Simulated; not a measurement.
# B3NaBa4N6, PBE: a self-consistent calculation at fixed positions

Program: an electronic-structure code (development build), plane waves with its own PAW datasets. The cell is strained, with displaced atoms. It was generated, and needn't be a real material.

## Input

Lengths are in Å, energies in eV and positions fractional. Keys for the starting density, mixing and convergence are left out.

```yaml
crystal:
  lattice:
    - [-3.920505, 3.921482, 3.775107]
    - [4.123471, -3.997767, 4.054358]
    - [3.820344, 3.897606, -3.851392]
  atoms:
    - { symbol: B, position: [0.999379, 0.487535, 0.503033] }
    - { symbol: B, position: [0.511157, 0.007032, 0.50246] }
    - { symbol: B, position: [0.50682, 0.517501, 0.008513] }
    - { symbol: Na, position: [0.015684, 0.00157, 0.000718] }
    - { symbol: Ba, position: [0.512729, 0.487451, 0.503376] }
    - { symbol: Ba, position: [0.503939, 0.011713, 0.012199] }
    - { symbol: Ba, position: [0.999854, 0.990189, 0.486385] }
    - { symbol: Ba, position: [0.011092, 0.512067, 0.00906] }
    - { symbol: "N", position: [0.001512, 0.335382, 0.335659] }
    - { symbol: "N", position: [0.315329, 0.979734, 0.336229] }
    - { symbol: "N", position: [0.993846, 0.661695, 0.665131] }
    - { symbol: "N", position: [0.673972, 0.016536, 0.679231] }
    - { symbol: "N", position: [0.336702, 0.336891, 0.997668] }
    - { symbol: "N", position: [0.648316, 0.665549, 0.982852] }
kpoints:
  mp_grid: { grid: [4, 3, 3], shift: [0.5, 0.0, 0.5] }
magnetization:
  spin_polarized: false
scf:
  occupations: { method: fermi_dirac }
  lower_state_search: "off"
hamiltonian:
  pseudopotentials: { kind: paw }
  xc: pbe
basis:
  ecutwfc: 420
```

## Result

- Free energy: -28068.9812 eV per cell, -2004.9272 eV per atom (its zero depends on the PAW datasets)
- Energy extrapolated to zero smearing: -28068.9812 eV per cell
- Valence electrons: 88
- k-points at the start of the run: 18
- Spin: not polarised

Electrons near each atom are the smooth valence density's integral over a sphere (radii in Å: B 1.15, Na 1.40, Ba 1.40, N 1.02). The spheres may overlap, only waves up to 11 Å⁻¹ are summed, and the values aren't ionic charges.

| Atom | Electrons |
|---|---|
| B 1 | 4.60 |
| B 2 | 4.68 |
| B 3 | 4.84 |
| Na 4 | 8.33 |
| Ba 5 | 7.41 |
| Ba 6 | 7.41 |
| Ba 7 | 7.42 |
| Ba 8 | 7.41 |
| N 9 | 5.15 |
| N 10 | 5.12 |
| N 11 | 5.05 |
| N 12 | 5.11 |
| N 13 | 5.07 |
| N 14 | 5.21 |

Long-wave Fourier components of the smooth valence density, as the integral over the cell of the density times exp(-iG·r), in electrons:

| h k l | d, Å | Re | Im |
|---|---|---|---|
| 0 1 0 | 5.718 | 5.41 | -0.12 |
| 1 -1 0 | 5.638 | 5.34 | -1.86 |
| 0 1 -1 | 5.580 | 5.30 | 1.47 |
| 0 0 1 | 5.501 | 5.89 | -0.62 |
| 1 0 0 | 5.478 | 5.86 | -0.53 |
| 1 0 -1 | 5.433 | 5.60 | -0.47 |
| 1 -1 -1 | 3.967 | 4.90 | 0.49 |
| 1 1 -1 | 3.910 | 4.91 | 0.74 |
| 1 -1 1 | 3.908 | 4.85 | 1.40 |
| 1 -2 0 | 3.319 | -6.75 | -1.01 |
| 0 2 -1 | 3.291 | -7.72 | -2.19 |
| 1 -2 1 | 3.275 | -4.85 | -1.75 |
| 0 1 1 | 3.242 | -5.18 | -0.26 |
| 1 1 0 | 3.221 | -4.37 | -0.06 |

This state isn't known to be the ground state.
